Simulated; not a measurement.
# DyBrBi2O4, PBE: a self-consistent calculation at fixed positions

Program: an electronic-structure code (development build), plane waves with its own PAW datasets. The cell is disordered. It was generated, and needn't be a real material.

## Input

Lengths are in Å, energies in eV and positions fractional. Keys for the starting density, mixing and convergence are left out.

```yaml
crystal:
  lattice:
    - [4.439127, -0.508059, -0.319523]
    - [-0.588562, 5.14791, -0.281996]
    - [-0.056155, -1.221309, 6.294713]
  atoms:
    - { symbol: Dy, position: [0.053646, 0.57092, 0.871266] }
    - { symbol: Br, position: [0.602745, 0.925044, 0.195069] }
    - { symbol: Bi, position: [0.119003, 0.812828, 0.44976] }
    - { symbol: Bi, position: [0.193529, 0.264053, 0.238565] }
    - { symbol: O, position: [0.741838, 0.967821, 0.822991] }
    - { symbol: O, position: [0.550591, 0.65694, 0.58914] }
    - { symbol: O, position: [0.795288, 0.132389, 0.537526] }
    - { symbol: O, position: [0.496567, 0.201214, 0.728445] }
kpoints:
  mp_grid: { grid: [4, 4, 3], shift: [0.5, 0.0, 0.5] }
magnetization:
  spin_polarized: false
scf:
  occupations: { method: fermi_dirac }
  lower_state_search: "off"
hamiltonian:
  pseudopotentials: { kind: paw }
  xc: pbe
basis:
  ecutwfc: 420
```

## Result

- Free energy: -40436.3572 eV per cell, -5054.5447 eV per atom (its zero depends on the PAW datasets)
- Energy extrapolated to zero smearing: -40435.8888 eV per cell
- Valence electrons: 81
- k-points at the start of the run: 24
- Spin: not polarised

Electrons near each atom are the smooth valence density's integral over a sphere (radii in Å: Dy 1.40, Br 1.40, Bi 1.40, O 0.95). The spheres may overlap, only waves up to 11 Å⁻¹ are summed, and the values aren't ionic charges.

| Atom | Electrons |
|---|---|
| Dy 1 | 17.73 |
| Br 2 | 6.24 |
| Bi 3 | 12.78 |
| Bi 4 | 12.86 |
| O 5 | 5.32 |
| O 6 | 5.39 |
| O 7 | 5.44 |
| O 8 | 5.33 |

Long-wave Fourier components of the smooth valence density, as the integral over the cell of the density times exp(-iG·r), in electrons:

| h k l | d, Å | Re | Im |
|---|---|---|---|
| 0 0 1 | 6.180 | -5.60 | 5.88 |
| 0 1 0 | 4.886 | 0.61 | 4.82 |
| 0 1 -1 | 4.437 | -3.28 | 5.32 |
| 1 0 0 | 4.339 | 13.5 | -7.96 |
| 1 0 -1 | 3.764 | 16.8 | -0.68 |
| 1 -1 0 | 3.723 | -9.93 | 4.47 |
| 0 1 1 | 3.423 | -16.5 | -10.0 |
| 1 0 1 | 3.371 | -5.79 | -1.08 |
| 1 -1 1 | 3.338 | -3.76 | -10.1 |
| 0 0 2 | 3.090 | -5.34 | 10.9 |
| 1 -1 -1 | 3.058 | -8.98 | 17.4 |
| 0 1 -2 | 2.987 | 9.41 | 21.5 |
| 1 1 0 | 2.913 | -9.22 | 16.2 |
| 1 1 -1 | 2.910 | -6.29 | 5.57 |

This state isn't known to be the ground state. Spin polarisation was switched off, and a magnetic state may lie much lower.
